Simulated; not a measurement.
# SrCoO2, PBE: a self-consistent calculation at fixed positions

Program: an electronic-structure code (development build), plane waves with its own PAW datasets. The cell is a known structure type with other elements put in, then strained and with its atoms displaced. It was generated, and needn't be a real material.

## Input

Lengths are in Å, energies in eV and positions fractional. Keys for the starting density, mixing and convergence are left out.

```yaml
crystal:
  lattice:
    - [4.000314, 0.015291, 0.007934]
    - [0.015291, 4.021229, -0.000266]
    - [0.00684, -0.00023, 3.471263]
  atoms:
    - { symbol: Sr, position: [0.485203, 0.482012, 0.50125] }
    - { symbol: Co, position: [0.008703, 0.003007, 0.017224] }
    - { symbol: O, position: [0.469459, 0.980981, 0.984987] }
    - { symbol: O, position: [0.005322, 0.493614, 0.996774] }
kpoints:
  mp_grid: { grid: [5, 5, 5], shift: [0.5, 0.0, 0.5] }
magnetization:
  spin_polarized: false
scf:
  occupations: { method: fermi_dirac }
  lower_state_search: "off"
hamiltonian:
  pseudopotentials: { kind: paw }
  xc: pbe
basis:
  ecutwfc: 420
```

## Result

- Free energy: -9806.8464 eV per cell, -2451.7116 eV per atom (its zero depends on the PAW datasets)
- Energy extrapolated to zero smearing: -9806.7520 eV per cell
- Valence electrons: 39
- k-points at the start of the run: 63
- Spin: not polarised

Electrons near each atom are the smooth valence density's integral over a sphere (radii in Å: Sr 1.40, Co 1.39, O 0.95). The spheres may overlap, only waves up to 11 Å⁻¹ are summed, and the values aren't ionic charges.

| Atom | Electrons |
|---|---|
| Sr 1 | 8.11 |
| Co 2 | 16.83 |
| O 3 | 5.64 |
| O 4 | 5.62 |

Long-wave Fourier components of the smooth valence density, as its integral over the cell times exp(-iG·r), in electrons:

| h k l | d, Å | Re | Im |
|---|---|---|---|
| 0 1 0 | 4.021 | 7.85 | -0.56 |
| 1 0 0 | 4.000 | 7.96 | -2.52 |
| 0 0 1 | 3.471 | 17.5 | -0.83 |
| 1 1 0 | 2.847 | 7.99 | -1.39 |
| 1 -1 0 | 2.825 | 7.88 | -0.52 |
| 0 1 -1 | 2.628 | 15.4 | 1.53 |
| 0 1 1 | 2.627 | 15.3 | -0.45 |
| 1 0 1 | 2.627 | 15.5 | -2.77 |
| 1 0 -1 | 2.617 | 15.4 | 0.39 |
| 1 1 1 | 2.204 | 0.81 | -3.90 |
| 1 1 -1 | 2.198 | 0.82 | -0.95 |
| 1 -1 1 | 2.194 | 0.63 | -1.79 |
| 1 -1 -1 | 2.188 | 0.70 | 1.18 |
| 0 2 0 | 2.011 | 17.9 | 1.10 |

This state isn't known to be the ground state.
